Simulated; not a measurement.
# Mo5Ce, r2SCAN: a self-consistent calculation at fixed positions

Program: an electronic-structure code (development build), plane waves with its own PAW datasets. The cell is a known structure type with other elements put in, at an estimated volume. It was generated, and needn't be a real material.

## Input

Lengths are in Å, energies in eV and positions fractional. Keys for the starting density, mixing and convergence are left out.

```yaml
crystal:
  lattice:
    - [2.733833, 4.735134, 0.0]
    - [-2.733833, 4.735134, 0.0]
    - [0.0, 0.0, 4.250594]
  atoms:
    - { symbol: Mo, position: [0.3333, 0.3334, 0.0] }
    - { symbol: Mo, position: [0.6666, 0.6667, 0.0] }
    - { symbol: Ce, position: [0.0, 0.0, 0.0] }
    - { symbol: Mo, position: [0.5, 0.5, 0.5] }
    - { symbol: Mo, position: [0.5, 0.0, 0.5] }
    - { symbol: Mo, position: [0.0, 0.5, 0.5] }
kpoints:
  mp_grid: { grid: [4, 4, 4], shift: [0.0, 0.0, 0.0] }
magnetization:
  spin_polarized: false
scf:
  occupations: { method: fermi_dirac }
  lower_state_search: standard
hamiltonian:
  pseudopotentials: { kind: paw }
  xc: r2scan
basis:
  ecutwfc: 500
```

## Result

- Free energy: -31425.3944 eV per cell, -5237.5657 eV per atom (its zero depends on the PAW datasets)
- Energy extrapolated to zero smearing: -31425.2657 eV per cell
- Valence electrons: 82
- k-points at the start of the run: 21
- Spin: not polarised

Electrons near each atom are the smooth valence density's integral over a sphere (radii in Å: Mo 1.40, Ce 1.40). The spheres may overlap, only waves up to 11 Å⁻¹ are summed, and the values aren't ionic charges.

| Atom | Electrons |
|---|---|
| Mo 1 | 12.93 |
| Mo 2 | 12.93 |
| Ce 3 | 9.32 |
| Mo 4 | 12.95 |
| Mo 5 | 12.95 |
| Mo 6 | 12.95 |

Long-wave Fourier components of the smooth valence density, as its integral over the cell times exp(-iG·r), in electrons:

| h k l | d, Å | Re | Im |
|---|---|---|---|
| 0 1 0 | 4.735 | -13.8 | 0.00 |
| 1 0 0 | 4.735 | -13.8 | 0.00 |
| 1 1 0 | 4.735 | -13.8 | 0.00 |
| 0 0 1 | 4.251 | -3.09 | 0.00 |
| 0 1 1 | 3.163 | 4.89 | 0.00 |
| 0 1 -1 | 3.163 | 4.89 | 0.00 |
| 1 0 1 | 3.163 | 4.89 | 0.00 |
| 1 0 -1 | 3.163 | 4.89 | 0.00 |
| 1 1 1 | 3.163 | 4.89 | 0.00 |
| 1 1 -1 | 3.163 | 4.89 | 0.00 |
| 1 -1 0 | 2.734 | 10.7 | 0.01 |
| 1 2 0 | 2.734 | 10.7 | 0.00 |
| 2 1 0 | 2.734 | 10.7 | 0.00 |
| 0 2 0 | 2.368 | 14.1 | 0.00 |

This state isn't known to be the ground state.
